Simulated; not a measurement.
# CoAsSc3, PBE: a self-consistent calculation at fixed positions

Program: an electronic-structure code (development build), plane waves with its own PAW datasets. The cell is a known structure type with other elements put in, at an estimated volume. It was generated, and needn't be a real material.

## Input

Lengths are in Å, energies in eV and positions fractional. Keys for the starting density, mixing and convergence are left out.

```yaml
crystal:
  lattice:
    - [4.410345, 0.0, 0.0]
    - [0.0, 4.410345, 0.0]
    - [0.0, 0.0, 4.410345]
  atoms:
    - { symbol: Co, position: [0.0, 0.0, 0.0] }
    - { symbol: As, position: [0.5, 0.5, 0.5] }
    - { symbol: Sc, position: [0.5, 0.5, 0.0] }
    - { symbol: Sc, position: [0.0, 0.5, 0.5] }
    - { symbol: Sc, position: [0.5, 0.0, 0.5] }
kpoints:
  mp_grid: { grid: [4, 4, 4], shift: [0.0, 0.0, 0.0] }
magnetization:
  spin_polarized: false
scf:
  occupations: { method: fermi_dirac }
  lower_state_search: "off"
hamiltonian:
  pseudopotentials: { kind: paw }
  xc: pbe
basis:
  ecutwfc: 420
```

## Result

- Free energy: -16385.1079 eV per cell, -3277.0216 eV per atom (its zero depends on the PAW datasets)
- Energy extrapolated to zero smearing: -16385.0082 eV per cell
- Valence electrons: 65
- k-points at the start of the run: 10
- Spin: not polarised

Electrons near each atom are the smooth valence density's integral over a sphere (radii in Å: Co 1.39, As 1.40, Sc 1.40). The spheres may overlap, only waves up to 11 Å⁻¹ are summed, and the values aren't ionic charges.

| Atom | Electrons |
|---|---|
| Co 1 | 16.22 |
| As 2 | 15.72 |
| Sc 3 | 10.24 |
| Sc 4 | 10.24 |
| Sc 5 | 10.24 |

Long-wave Fourier components of the smooth valence density, as its integral over the cell times exp(-iG·r), in electrons:

| h k l | d, Å | Re | Im |
|---|---|---|---|
| 0 0 1 | 4.410 | -5.96 | 0.00 |
| 0 1 0 | 4.410 | -5.96 | 0.00 |
| 1 0 0 | 4.410 | -5.96 | 0.00 |
| 0 1 1 | 3.119 | 16.8 | 0.00 |
| 0 1 -1 | 3.119 | 16.8 | 0.00 |
| 1 0 1 | 3.119 | 16.8 | 0.00 |
| 1 0 -1 | 3.119 | 16.8 | 0.00 |
| 1 1 0 | 3.119 | 16.8 | 0.00 |
| 1 -1 0 | 3.119 | 16.8 | 0.00 |
| 1 1 1 | 2.546 | 18.8 | 0.00 |
| 1 1 -1 | 2.546 | 18.8 | 0.00 |
| 1 -1 1 | 2.546 | 18.8 | 0.00 |
| 1 -1 -1 | 2.546 | 18.8 | 0.00 |
| 0 0 2 | 2.205 | 32.2 | 0.00 |

This state isn't known to be the ground state.
